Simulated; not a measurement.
# P2, PBE: a self-consistent calculation at fixed positions

Program: an electronic-structure code (development build), plane waves with its own PAW datasets. The cell is a known structure type with other elements put in, at an estimated volume. It was generated, and needn't be a real material.

## Input

Lengths are in Å, energies in eV and positions fractional. Keys for the starting density, mixing and convergence are left out.

```yaml
crystal:
  lattice:
    - [1.745633, 3.023522, 0.0]
    - [-1.745633, 3.023522, 0.0]
    - [-1.745633, 1.007838, 3.237065]
  atoms:
    - { symbol: P, position: [0.22754, 0.54492, 0.68262] }
    - { symbol: P, position: [0.77246, 0.45508, 0.31738] }
kpoints:
  mp_grid: { grid: [6, 7, 6], shift: [0.5, 0.0, 0.5] }
magnetization:
  spin_polarized: false
scf:
  occupations: { method: gaussian, width: 0.0147 }
  lower_state_search: "off"
hamiltonian:
  pseudopotentials: { kind: paw }
  xc: pbe
basis:
  ecutwfc: 420
```

## Result

- Free energy: -1511.2405 eV per cell, -755.6202 eV per atom (its zero depends on the PAW datasets)
- Energy extrapolated to zero smearing: -1511.2405 eV per cell
- Valence electrons: 10
- k-points at the start of the run: 126
- Spin: not polarised

Electrons near each atom are the smooth valence density's integral over a sphere (radii in Å: P 1.39). The spheres may overlap, only waves up to 11 Å⁻¹ are summed, and the values aren't ionic charges.

| Atom | Electrons |
|---|---|
| P 1 | 4.56 |
| P 2 | 4.56 |

Long-wave Fourier components of the smooth valence density, as its integral over the cell times exp(-iG·r), in electrons:

| h k l | d, Å | Re | Im |
|---|---|---|---|
| 0 0 1 | 3.237 | -1.59 | 0.00 |
| 0 1 1 | 2.887 | 0.44 | 0.00 |
| 1 0 0 | 2.887 | 0.45 | 0.00 |
| 1 1 0 | 2.887 | 0.44 | 0.00 |
| 0 1 0 | 2.567 | -2.22 | 0.00 |
| 1 0 -1 | 2.567 | -2.22 | 0.00 |
| 1 1 1 | 2.567 | -2.22 | 0.00 |
| 0 1 2 | 1.893 | 0.27 | 0.00 |
| 1 0 1 | 1.893 | 0.26 | 0.00 |
| 1 1 -1 | 1.893 | 0.26 | 0.00 |
| 1 2 1 | 1.746 | 0.03 | 0.00 |
| 1 -1 -1 | 1.746 | 0.02 | 0.00 |
| 0 1 -1 | 1.634 | -0.14 | 0.00 |
| 1 0 -2 | 1.634 | -0.14 | 0.00 |

This state isn't known to be the ground state.
